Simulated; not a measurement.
# Si4Ir4, r2SCAN with spin-orbit coupling: a self-consistent calculation at fixed positions

Program: an electronic-structure code (development build), plane waves with its own PAW datasets. The cell is strained, with displaced atoms. It was generated, and needn't be a real material.

## Input

Lengths are in Å, energies in eV and positions fractional. Keys for the starting density, mixing and convergence are left out.

```yaml
crystal:
  lattice:
    - [5.680286, 0.0284, -0.02052]
    - [0.016407, 3.285779, 0.016183]
    - [-0.023159, 0.031616, 6.349821]
  atoms:
    - { symbol: Si, position: [0.210053, 0.271105, 0.612308] }
    - { symbol: Si, position: [0.282147, 0.775412, 0.074134] }
    - { symbol: Si, position: [0.664271, 0.203774, 0.937453] }
    - { symbol: Si, position: [0.822466, 0.706958, 0.409469] }
    - { symbol: Ir, position: [0.992924, 0.276476, 0.202801] }
    - { symbol: Ir, position: [0.537282, 0.713447, 0.711003] }
    - { symbol: Ir, position: [0.509163, 0.278503, 0.283692] }
    - { symbol: Ir, position: [0.064865, 0.761393, 0.771068] }
kpoints:
  mp_grid: { grid: [3, 6, 3], shift: [0.5, 0.0, 0.5] }
magnetization:
  noncollinear: true
  spin_orbit: true
scf:
  occupations: { method: fermi_dirac }
hamiltonian:
  pseudopotentials: { kind: paw_fr }
  xc: r2scan
basis:
  ecutwfc: 500
```

## Result

- Free energy: -50254.2418 eV per cell, -6281.7802 eV per atom (its zero depends on the PAW datasets)
- Energy extrapolated to zero smearing: -50254.1932 eV per cell
- Valence electrons: 84
- k-points at the start of the run: 28
- Spin: spinor wavefunctions, with every site's spin moment under 0.01 μB

Electrons near each atom are the smooth valence density's integral over a sphere (radii in Å: Si 1.40, Ir 1.40). The spheres may overlap, only waves up to 11 Å⁻¹ are summed, and the values aren't ionic charges.

| Atom | Electrons |
|---|---|
| Si 1 | 4.64 |
| Si 2 | 3.98 |
| Si 3 | 3.98 |
| Si 4 | 4.06 |
| Ir 5 | 16.37 |
| Ir 6 | 16.35 |
| Ir 7 | 16.21 |
| Ir 8 | 16.65 |

Long-wave Fourier components of the smooth valence density, as the integral over the cell of the density times exp(-iG·r), in electrons:

| h k l | d, Å | Re | Im |
|---|---|---|---|
| 0 0 1 | 6.349 | 0.20 | 0.56 |
| 1 0 0 | 5.680 | -0.85 | -1.45 |
| 1 0 -1 | 4.249 | 4.23 | -1.00 |
| 1 0 1 | 4.218 | 12.6 | -2.12 |
| 0 1 0 | 3.285 | -5.44 | 0.04 |
| 0 0 2 | 3.175 | -35.6 | -4.02 |
| 0 1 1 | 2.930 | -34.2 | 0.03 |
| 0 1 -1 | 2.906 | 36.4 | -3.75 |
| 1 1 0 | 2.857 | 5.17 | -0.90 |
| 2 0 0 | 2.840 | 31.1 | -11.8 |
| 1 -1 0 | 2.832 | -0.06 | -1.08 |
| 1 0 -2 | 2.780 | 0.84 | 3.67 |
| 1 0 2 | 2.763 | -0.25 | -1.53 |
| 1 1 1 | 2.610 | 2.25 | 1.84 |

This state isn't known to be the ground state.
